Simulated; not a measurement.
# CdN3O6Rb, PBE: a self-consistent calculation at fixed positions

Program: an electronic-structure code (development build), plane waves with its own PAW datasets. The cell is a slab in vacuum. It was generated, and needn't be a real material.

## Input

Lengths are in Å, energies in eV and positions fractional. Keys for the starting density, mixing and convergence are left out.

```yaml
crystal:
  lattice:
    - [5.283277, 0.0, 0.0]
    - [0.11049, -5.236895, 0.0]
    - [0.0, 0.0, 21.20866951]
  atoms:
    - { symbol: Cd, position: [0.042532, 0.031674, 0.53543727] }
    - { symbol: "N", position: [0.469337, 0.046971, 0.54640357] }
    - { symbol: "N", position: [0.084275, 0.032753, 0.40459057] }
    - { symbol: "N", position: [0.03222, 0.449989, 0.55505444] }
    - { symbol: O, position: [0.591909, 0.053986, 0.49703382] }
    - { symbol: O, position: [0.075657, 0.840207, 0.42880008] }
    - { symbol: O, position: [0.836516, 0.588233, 0.55174545] }
    - { symbol: O, position: [0.580981, 0.062603, 0.59540944] }
    - { symbol: O, position: [0.063822, 0.225391, 0.43201538] }
    - { symbol: O, position: [0.261549, 0.587359, 0.55198367] }
    - { symbol: Rb, position: [0.560832, 0.544261, 0.41876054] }
kpoints:
  mp_grid: { grid: [4, 4, 1], shift: [0.0, 0.5, 0.0] }
magnetization:
  spin_polarized: false
scf:
  occupations: { method: fermi_dirac }
hamiltonian:
  pseudopotentials: { kind: paw }
  xc: pbe
basis:
  ecutwfc: 420
efield:
  axis: 3
  dipole_correction: true
  amplitude: -0.23
```

## Result

- Free energy: -16068.3715 eV per cell, -1460.7610 eV per atom (its zero depends on the PAW datasets)
- Energy extrapolated to zero smearing: -16068.3712 eV per cell
- Valence electrons: 80
- k-points at the start of the run: 8
- Spin: not polarised

Electrons near each atom are the smooth valence density's integral over a sphere (radii in Å: Cd 1.40, N 1.02, O 0.95, Rb 1.40). The spheres may overlap, only waves up to 11 Å⁻¹ are summed, and the values aren't ionic charges.

| Atom | Electrons |
|---|---|
| Cd 1 | 18.66 |
| N 2 | 6.33 |
| N 3 | 6.89 |
| N 4 | 5.56 |
| O 5 | 6.02 |
| O 6 | 6.26 |
| O 7 | 5.90 |
| O 8 | 6.03 |
| O 9 | 6.17 |
| O 10 | 5.63 |
| Rb 11 | 7.43 |

Long-wave Fourier components of the smooth valence density, as its integral over the cell times exp(-iG·r), in electrons:

| h k l | d, Å | Re | Im |
|---|---|---|---|
| 0 0 1 | 21.209 | -73.5 | 2.53 |
| 0 0 2 | 10.604 | 55.9 | -5.92 |
| 0 0 3 | 7.070 | -32.5 | 10.5 |
| 0 0 4 | 5.302 | 9.48 | -15.6 |
| 1 0 0 | 5.282 | 17.0 | -5.81 |
| 0 1 0 | 5.237 | 19.3 | -4.01 |
| 1 0 1 | 5.125 | -18.1 | 4.04 |
| 1 0 -1 | 5.125 | -14.7 | 6.88 |
| 0 1 1 | 5.084 | -17.1 | 6.07 |
| 0 1 -1 | 5.084 | -19.1 | 1.41 |
| 1 0 2 | 4.728 | 16.8 | -3.03 |
| 1 0 -2 | 4.728 | 11.9 | -5.87 |
| 0 1 2 | 4.696 | 13.5 | -7.15 |
| 0 1 -2 | 4.696 | 16.6 | 1.03 |

This state isn't known to be the ground state.
